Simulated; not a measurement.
# F6Sc2Ti, r2SCAN: a self-consistent calculation at fixed positions

Program: an electronic-structure code (development build), plane waves with its own PAW datasets. The cell is a known structure type with other elements put in, at an estimated volume. It was generated, and needn't be a real material.

## Input

Lengths are in Å, energies in eV and positions fractional. Keys for the starting density, mixing and convergence are left out.

```yaml
crystal:
  lattice:
    - [0.0, 3.869533, 3.869533]
    - [3.869533, 0.0, 3.869533]
    - [3.869533, 3.869533, 0.0]
  atoms:
    - { symbol: F, position: [0.76, 0.24, 0.24] }
    - { symbol: F, position: [0.24, 0.76, 0.24] }
    - { symbol: F, position: [0.24, 0.76, 0.76] }
    - { symbol: F, position: [0.76, 0.24, 0.76] }
    - { symbol: F, position: [0.24, 0.24, 0.76] }
    - { symbol: F, position: [0.76, 0.76, 0.24] }
    - { symbol: Sc, position: [0.25, 0.25, 0.25] }
    - { symbol: Sc, position: [0.75, 0.75, 0.75] }
    - { symbol: Ti, position: [0.0, 0.0, 0.0] }
kpoints:
  mp_grid: { grid: [4, 4, 4], shift: [0.0, 0.0, 0.0] }
magnetization:
  spin_polarized: false
scf:
  occupations: { method: fermi_dirac }
  lower_state_search: "off"
hamiltonian:
  pseudopotentials: { kind: paw }
  xc: r2scan
basis:
  ecutwfc: 500
```

## Result

- Free energy: -11650.7515 eV per cell, -1294.5279 eV per atom (its zero depends on the PAW datasets)
- Energy extrapolated to zero smearing: -11650.5323 eV per cell
- Valence electrons: 76
- k-points at the start of the run: 8
- Spin: not polarised

Electrons near each atom are the smooth valence density's integral over a sphere (radii in Å: F 0.96, Sc 1.40, Ti 1.40). The spheres may overlap, only waves up to 11 Å⁻¹ are summed, and the values aren't ionic charges.

| Atom | Electrons |
|---|---|
| F 1 | 6.77 |
| F 2 | 6.77 |
| F 3 | 6.77 |
| F 4 | 6.77 |
| F 5 | 6.77 |
| F 6 | 6.77 |
| Sc 7 | 9.30 |
| Sc 8 | 9.30 |
| Ti 9 | 12.98 |

Long-wave Fourier components of the smooth valence density, as its integral over the cell times exp(-iG·r), in electrons:

| h k l | d, Å | Re | Im |
|---|---|---|---|
| 0 1 0 | 4.468 | 11.5 | 0.00 |
| 1 0 0 | 4.468 | 11.5 | 0.00 |
| 0 0 1 | 4.468 | 11.5 | 0.00 |
| 1 1 1 | 4.468 | 11.5 | 0.00 |
| 0 1 1 | 3.869 | 5.79 | 0.00 |
| 1 0 1 | 3.869 | 5.79 | 0.00 |
| 1 1 0 | 3.869 | 5.79 | 0.00 |
| 1 -1 0 | 2.736 | 8.35 | 0.00 |
| 0 1 -1 | 2.736 | 8.35 | 0.00 |
| 1 0 -1 | 2.736 | 8.35 | 0.00 |
| 1 2 1 | 2.736 | 8.35 | 0.00 |
| 2 1 1 | 2.736 | 8.35 | 0.00 |
| 1 1 2 | 2.736 | 8.35 | 0.00 |
| 0 2 1 | 2.333 | 5.26 | 0.00 |

This state isn't known to be the ground state.
